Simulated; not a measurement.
# O6V2In2, LDA: a self-consistent calculation at fixed positions

Program: an electronic-structure code (development build), plane waves with its own PAW datasets. The cell is a known structure type with other elements put in, at an estimated volume. It was generated, and needn't be a real material.

## Input

Lengths are in Å, energies in eV and positions fractional. Keys for the starting density, mixing and convergence are left out.

```yaml
crystal:
  lattice:
    - [2.69768391, 4.67252396, 0.0]
    - [-2.69768391, 4.67252396, 0.0]
    - [-2.69768391, 1.55750495, 4.54922977]
  atoms:
    - { symbol: O, position: [0.665, 0.085, 0.75] }
    - { symbol: O, position: [0.25, 0.915, 0.75] }
    - { symbol: O, position: [0.835, 0.5, 0.75] }
    - { symbol: O, position: [0.75, 0.085, 0.25] }
    - { symbol: O, position: [0.335, 0.915, 0.25] }
    - { symbol: O, position: [0.165, 0.5, 0.25] }
    - { symbol: V, position: [0.0, 0.0, 0.0] }
    - { symbol: V, position: [0.5, 0.0, 0.5] }
    - { symbol: In, position: [0.25, 0.5, 0.75] }
    - { symbol: In, position: [0.75, 0.5, 0.25] }
kpoints:
  mp_grid: { grid: [4, 5, 4], shift: [0.0, 0.0, 0.0] }
magnetization:
  spin_polarized: false
scf:
  occupations: { method: gaussian, width: 0.0795 }
hamiltonian:
  pseudopotentials: { kind: paw }
  xc: lda
basis:
  ecutwfc: 420
```

## Result

- Free energy: -19969.5005 eV per cell, -1996.9500 eV per atom (its zero depends on the PAW datasets)
- Energy extrapolated to zero smearing: -19969.4909 eV per cell
- Valence electrons: 88
- k-points at the start of the run: 42
- Spin: not polarised

Electrons near each atom are the smooth valence density's integral over a sphere (radii in Å: O 0.95, V 1.40, In 1.40). The spheres may overlap, only waves up to 11 Å⁻¹ are summed, and the values aren't ionic charges.

| Atom | Electrons |
|---|---|
| O 1 | 5.63 |
| O 2 | 5.63 |
| O 3 | 5.63 |
| O 4 | 5.63 |
| O 5 | 5.63 |
| O 6 | 5.63 |
| V 7 | 13.00 |
| V 8 | 13.00 |
| In 9 | 11.36 |
| In 10 | 11.36 |

Long-wave Fourier components of the smooth valence density, as its integral over the cell times exp(-iG·r), in electrons:

| h k l | d, Å | Re | Im |
|---|---|---|---|
| 0 1 0 | 3.855 | 8.39 | 0.00 |
| 1 0 -1 | 3.855 | 8.39 | 0.00 |
| 1 1 1 | 3.855 | 8.39 | 0.00 |
| 1 1 -1 | 2.756 | 23.3 | 0.00 |
| 0 1 2 | 2.756 | 23.3 | 0.00 |
| 1 0 1 | 2.756 | 23.3 | 0.00 |
| 1 2 1 | 2.698 | 18.6 | 0.00 |
| 1 -1 -1 | 2.698 | 18.6 | 0.00 |
| 2 1 0 | 2.698 | 18.6 | 0.00 |
| 1 2 0 | 2.320 | 13.6 | 0.00 |
| 1 -1 0 | 2.320 | -13.6 | 0.00 |
| 1 -1 -2 | 2.320 | 13.6 | 0.00 |
| 2 1 -1 | 2.320 | -13.6 | 0.00 |
| 1 2 2 | 2.320 | -13.6 | 0.00 |

This state isn't known to be the ground state.
